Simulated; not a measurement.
# TlClS3Ru3, r2SCAN: a self-consistent calculation at fixed positions

Program: an electronic-structure code (development build), plane waves with its own PAW datasets. The cell is a known structure type with other elements put in, then strained and with its atoms displaced. It was generated, and needn't be a real material.

## Input

Lengths are in Å, energies in eV and positions fractional. Keys for the starting density, mixing and convergence are left out.

```yaml
crystal:
  lattice:
    - [3.675593, 2.155404, 3.414198]
    - [-3.772732, 2.180196, 3.502124]
    - [-0.027099, -4.326251, 3.452431]
  atoms:
    - { symbol: Tl, position: [0.276056, 0.257662, 0.22686] }
    - { symbol: Cl, position: [0.590946, 0.539394, 0.593862] }
    - { symbol: S, position: [0.964795, 0.462867, 0.943474] }
    - { symbol: S, position: [0.966558, 0.991847, 0.435857] }
    - { symbol: S, position: [0.50298, 0.015145, 0.987758] }
    - { symbol: Ru, position: [0.78776, 0.203945, 0.783401] }
    - { symbol: Ru, position: [0.796163, 0.757619, 0.25574] }
    - { symbol: Ru, position: [0.209568, 0.777592, 0.773235] }
kpoints:
  mp_grid: { grid: [4, 3, 4], shift: [0.5, 0.0, 0.5] }
magnetization:
  spin_polarized: false
scf:
  occupations: { method: cold, width: 0.1591 }
  lower_state_search: "off"
hamiltonian:
  pseudopotentials: { kind: paw }
  xc: r2scan
basis:
  ecutwfc: 500
```

## Result

- Free energy: -32928.3015 eV per cell, -4116.0377 eV per atom (its zero depends on the PAW datasets)
- Energy extrapolated to zero smearing: -32928.2985 eV per cell
- Valence electrons: 86
- k-points at the start of the run: 24
- Spin: not polarised

Electrons near each atom are the smooth valence density's integral over a sphere (radii in Å: Tl 1.40, Cl 1.28, S 1.32, Ru 1.40). The spheres may overlap, only waves up to 11 Å⁻¹ are summed, and the values aren't ionic charges.

| Atom | Electrons |
|---|---|
| Tl 1 | 11.57 |
| Cl 2 | 6.38 |
| S 3 | 5.70 |
| S 4 | 5.78 |
| S 5 | 5.76 |
| Ru 6 | 15.56 |
| Ru 7 | 15.26 |
| Ru 8 | 14.86 |

Long-wave Fourier components of the smooth valence density, as its integral over the cell times exp(-iG·r), in electrons:

| h k l | d, Å | Re | Im |
|---|---|---|---|
| 0 1 0 | 5.548 | 5.68 | 3.60 |
| 0 0 1 | 5.499 | 5.85 | 6.08 |
| 1 0 0 | 5.424 | 8.47 | 7.82 |
| 0 1 1 | 4.078 | 4.04 | -4.56 |
| 1 1 0 | 4.054 | 3.57 | 3.87 |
| 1 0 1 | 4.005 | 1.75 | -1.78 |
| 0 1 -1 | 3.753 | -0.82 | -4.75 |
| 1 0 -1 | 3.732 | -1.04 | -3.81 |
| 1 -1 0 | 3.723 | -0.12 | -3.74 |
| 1 1 1 | 3.455 | -1.59 | 39.2 |
| 1 1 -1 | 3.100 | -12.3 | -34.0 |
| 1 -1 -1 | 3.093 | -9.95 | 34.9 |
| 1 -1 1 | 3.073 | -16.0 | -33.2 |
| 0 2 0 | 2.774 | -22.1 | -0.90 |

This state isn't known to be the ground state.
